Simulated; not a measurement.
# SmS2, r2SCAN: a self-consistent calculation at fixed positions

Program: an electronic-structure code (development build), plane waves with its own PAW datasets. The cell is a crystal's, with a point defect. It was generated, and needn't be a real material.

## Input

Lengths are in Å, energies in eV and positions fractional. Keys for the starting density, mixing and convergence are left out.

```yaml
crystal:
  lattice:
    - [4.245028, 0.012767, -0.000592]
    - [-2.111457, 3.695792, 0.030129]
    - [-2.119881, 1.288965, 7.707061]
  atoms:
    - { symbol: Sm, position: [0.49276, 0.504712, 0.469177] }
    - { symbol: S, position: [0.231909, 0.725051, 0.672851] }
    - { symbol: S, position: [0.733095, 0.241749, 0.315031] }
kpoints:
  mp_grid: { grid: [5, 5, 3], shift: [0.5, 0.5, 0.0] }
magnetization:
  spin_polarized: false
scf:
  occupations: { method: fermi_dirac, width: 0.0154 }
  lower_state_search: standard
hamiltonian:
  pseudopotentials: { kind: paw }
  xc: r2scan
basis:
  ecutwfc: 500
```

## Result

- Free energy: -10068.8037 eV per cell, -3356.2679 eV per atom (its zero depends on the PAW datasets)
- Energy extrapolated to zero smearing: -10068.8020 eV per cell
- Valence electrons: 28
- k-points at the start of the run: 38
- Spin: not polarised

Electrons near each atom are the smooth valence density's integral over a sphere (radii in Å: Sm 1.40, S 1.32). The spheres may overlap, only waves up to 11 Å⁻¹ are summed, and the values aren't ionic charges.

| Atom | Electrons |
|---|---|
| Sm 1 | 13.62 |
| S 2 | 5.13 |
| S 3 | 5.31 |

Long-wave Fourier components of the smooth valence density, as the integral over the cell of the density times exp(-iG·r), in electrons:

| h k l | d, Å | Re | Im |
|---|---|---|---|
| 0 0 1 | 7.696 | -18.4 | -2.86 |
| 0 0 2 | 3.848 | 5.31 | 3.66 |
| 1 0 0 | 3.650 | -10.1 | -0.38 |
| 0 1 0 | 3.646 | -10.4 | 0.20 |
| 1 -1 -1 | 3.632 | -6.55 | 1.03 |
| 0 1 1 | 3.542 | 3.94 | 0.80 |
| 1 0 -1 | 3.509 | 3.75 | -1.90 |
| 1 -1 0 | 3.492 | 3.18 | 0.67 |
| 1 0 1 | 3.121 | 13.6 | 2.86 |
| 1 -1 -2 | 3.111 | 11.6 | -2.93 |
| 0 1 -1 | 3.094 | 13.7 | -1.64 |
| 0 1 2 | 2.911 | -3.79 | -2.16 |
| 1 0 -2 | 2.873 | -3.91 | 2.91 |
| 1 -1 1 | 2.863 | -6.02 | -2.06 |

This state isn't known to be the ground state. Spin polarisation was switched off, and a magnetic state may lie much lower.
